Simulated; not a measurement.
# O2K5AgS, HSE06: a self-consistent calculation at fixed positions

Program: an electronic-structure code (development build), plane waves with its own PAW datasets. The cell is a known structure type with other elements put in, then strained and with its atoms displaced. It was generated, and needn't be a real material.

## Input

Lengths are in Å, energies in eV and positions fractional. Keys for the starting density, mixing and convergence are left out.

```yaml
crystal:
  lattice:
    - [5.167495, -0.096527, 0.049001]
    - [-0.096527, 5.466913, -0.06724]
    - [0.088222, -0.12106, 9.551333]
  atoms:
    - { symbol: O, position: [0.018808, 0.992696, 0.221587] }
    - { symbol: O, position: [0.994638, 0.011549, 0.771702] }
    - { symbol: K, position: [0.502885, 0.00436, 0.269656] }
    - { symbol: K, position: [0.007837, 0.491283, 0.267932] }
    - { symbol: K, position: [0.506253, 0.999668, 0.732317] }
    - { symbol: K, position: [0.000763, 0.496413, 0.741199] }
    - { symbol: Ag, position: [0.004345, 0.994634, 0.001556] }
    - { symbol: K, position: [0.999476, 0.999068, 0.500101] }
    - { symbol: S, position: [0.517622, 0.508861, 0.497208] }
kpoints:
  mp_grid: { grid: [2, 2, 1], shift: [0, 0, 0] }
magnetization:
  spin_polarized: false
scf:
  occupations: { method: fermi_dirac, width: 0.0512 }
hamiltonian:
  pseudopotentials: { kind: paw }
  xc: hse06
basis:
  ecutwfc: 420
```

## Result

The hybrid ran on the mesh above. Its free energy and density were then corrected to a 4×4×2 mesh, by adding the change that a PBE run showed between the two meshes.

- Free energy: -17327.6625 eV per cell, -1925.2958 eV per atom (its zero depends on the PAW datasets)
- Valence electrons: 82
- k-points at the start of the run: 4
- Spin: not polarised

Electrons near each atom are the smooth valence density's integral over a sphere (radii in Å: O 0.95, K 1.40, Ag 1.40, S 1.32). The spheres may overlap, only waves up to 11 Å⁻¹ are summed, and the values aren't ionic charges.

| Atom | Electrons |
|---|---|
| O 1 | 5.58 |
| O 2 | 5.57 |
| K 3 | 7.87 |
| K 4 | 7.85 |
| K 5 | 7.87 |
| K 6 | 7.84 |
| Ag 7 | 18.06 |
| K 8 | 7.86 |
| S 9 | 5.20 |

Long-wave Fourier components of the smooth valence density, as its integral over the cell times exp(-iG·r), in electrons:

| h k l | d, Å | Re | Im |
|---|---|---|---|
| 0 0 1 | 9.548 | 2.54 | -0.18 |
| 0 1 0 | 5.463 | 30.6 | 0.00 |
| 1 0 0 | 5.164 | 30.2 | -0.34 |
| 0 1 -1 | 4.792 | 15.1 | 0.35 |
| 0 0 2 | 4.774 | -10.2 | 0.33 |
| 0 1 1 | 4.692 | 15.5 | 0.25 |
| 1 0 1 | 4.577 | 14.6 | -1.01 |
| 1 0 -1 | 4.508 | 17.0 | -1.11 |
| 1 -1 0 | 3.822 | 10.7 | -0.43 |
| 1 1 0 | 3.687 | 10.5 | -0.68 |
| 0 1 -2 | 3.639 | 6.40 | 2.79 |
| 1 -1 1 | 3.586 | 7.41 | -1.00 |
| 0 1 2 | 3.552 | 6.96 | 0.10 |
| 1 0 2 | 3.538 | 6.24 | 0.13 |

This state isn't known to be the ground state.
